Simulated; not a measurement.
# K2O4Al, RPBE: a self-consistent calculation at fixed positions

Program: an electronic-structure code (development build), plane waves with its own PAW datasets. The system is an isolated atom, molecule or cluster in a periodic box.

## Input

Lengths are in Å, energies in eV and positions fractional. Keys for the starting density, mixing and convergence are left out.

```yaml
crystal:
  lattice:
    - [13.093006, 0.0, 0.0]
    - [0.0, 13.093006, 0.0]
    - [0.0, 0.0, 13.093006]
  atoms:
    - { symbol: K, position: [0.658203867, 0.383097699, 0.426485198] }
    - { symbol: O, position: [0.355800928, 0.541301566, 0.352970395] }
    - { symbol: K, position: [0.448551247, 0.383097699, 0.659421834] }
    - { symbol: Al, position: [0.448551247, 0.592750319, 0.426485198] }
    - { symbol: O, position: [0.541301566, 0.644199072, 0.352970395] }
    - { symbol: O, position: [0.5, 0.5, 0.5] }
    - { symbol: O, position: [0.397102494, 0.685500638, 0.5] }
kpoints:
  mp_grid: { grid: [1, 1, 1], shift: [0.0, 0.0, 0.0] }
magnetization:
  spin_polarized: false
scf:
  occupations: { method: fermi_dirac, width: 0.0178 }
  lower_state_search: "off"
hamiltonian:
  pseudopotentials: { kind: paw }
  xc: rpbe
total_charge: 1
basis:
  ecutwfc: 420
```

## Result

- Free energy: -5890.4975 eV per cell, -841.4996 eV per atom (its zero depends on the PAW datasets)
- Energy extrapolated to zero smearing: -5890.4657 eV per cell
- Valence electrons: 44
- k-points at the start of the run: 1
- Spin: not polarised

Electrons near each atom are the smooth valence density's integral over a sphere (radii in Å: K 1.40, O 0.95, Al 1.40). The spheres may overlap, only waves up to 11 Å⁻¹ are summed, and the values aren't ionic charges.

| Atom | Electrons |
|---|---|
| K 1 | 7.76 |
| O 2 | 5.40 |
| K 3 | 7.77 |
| Al 4 | 5.48 |
| O 5 | 5.41 |
| O 6 | 5.57 |
| O 7 | 5.40 |

Long-wave Fourier components of the smooth valence density, as its integral over the cell times exp(-iG·r), in electrons:

| h k l | d, Å | Re | Im |
|---|---|---|---|
| 0 0 1 | 13.093 | -33.3 | -7.65 |
| 0 1 0 | 13.093 | -32.2 | 2.65 |
| 1 0 0 | 13.093 | -35.0 | -3.51 |
| 0 1 1 | 9.258 | 31.7 | 3.24 |
| 0 1 -1 | 9.258 | 16.6 | -8.96 |
| 1 0 1 | 9.258 | 28.4 | 5.80 |
| 1 0 -1 | 9.258 | 24.2 | -2.52 |
| 1 1 0 | 9.258 | 31.9 | -0.66 |
| 1 -1 0 | 9.258 | 19.2 | 5.83 |
| 1 1 1 | 7.559 | -33.7 | -3.82 |
| 1 1 -1 | 7.559 | -17.6 | 9.12 |
| 1 -1 1 | 7.559 | -5.67 | -3.95 |
| 1 -1 -1 | 7.559 | -19.8 | -4.24 |
| 0 0 2 | 6.546 | 11.0 | 11.6 |

This state isn't known to be the ground state.
